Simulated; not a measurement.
# Bi2Er2, PBE: a self-consistent calculation at fixed positions

Program: an electronic-structure code (development build), plane waves with its own PAW datasets. The cell is strained, with displaced atoms. It was generated, and needn't be a real material.

## Input

Lengths are in Å, energies in eV and positions fractional. Keys for the starting density, mixing and convergence are left out.

```yaml
crystal:
  lattice:
    - [-3.235909, -0.030956, 3.148154]
    - [3.099768, -0.021924, 3.012013]
    - [0.009032, 6.213999, -0.052879]
  atoms:
    - { symbol: Bi, position: [0.971971, 0.004104, 0.001113] }
    - { symbol: Bi, position: [0.549736, 0.503392, 0.483186] }
    - { symbol: Er, position: [0.00373, 0.034294, 0.502897] }
    - { symbol: Er, position: [0.505018, 0.378256, 0.005015] }
kpoints:
  mp_grid: { grid: [4, 4, 3], shift: [0.5, 0.0, 0.5] }
magnetization:
  spin_polarized: false
scf:
  occupations: { method: fermi_dirac }
  lower_state_search: "off"
hamiltonian:
  pseudopotentials: { kind: paw }
  xc: pbe
basis:
  ecutwfc: 420
```

## Result

- Free energy: -48967.1856 eV per cell, -12241.7964 eV per atom (its zero depends on the PAW datasets)
- Energy extrapolated to zero smearing: -48966.6387 eV per cell
- Valence electrons: 74
- k-points at the start of the run: 24
- Spin: not polarised

Electrons near each atom are the smooth valence density's integral over a sphere (radii in Å: Bi 1.40, Er 1.40). The spheres may overlap, only waves up to 11 Å⁻¹ are summed, and the values aren't ionic charges.

| Atom | Electrons |
|---|---|
| Bi 1 | 13.13 |
| Bi 2 | 13.07 |
| Er 3 | 20.01 |
| Er 4 | 20.09 |

Long-wave Fourier components of the smooth valence density, as its integral over the cell times exp(-iG·r), in electrons:

| h k l | d, Å | Re | Im |
|---|---|---|---|
| 0 0 1 | 6.213 | 0.07 | -1.70 |
| 1 0 0 | 4.513 | 0.36 | 5.52 |
| 0 1 0 | 4.320 | 4.48 | -16.0 |
| 1 0 -1 | 3.676 | -14.3 | -2.09 |
| 1 0 1 | 3.627 | -13.6 | 1.34 |
| 0 1 -1 | 3.564 | -8.20 | -9.72 |
| 0 1 1 | 3.530 | -8.78 | -6.53 |
| 1 -1 0 | 3.166 | 41.4 | -8.57 |
| 0 0 2 | 3.107 | 45.9 | 0.14 |
| 1 1 0 | 3.078 | 41.0 | 4.93 |
| 1 -1 -1 | 2.823 | -3.19 | -8.20 |
| 1 -1 1 | 2.818 | -4.34 | -9.91 |
| 1 1 -1 | 2.777 | -2.90 | 16.8 |
| 1 1 1 | 2.739 | -2.65 | 14.9 |

This state isn't known to be the ground state.
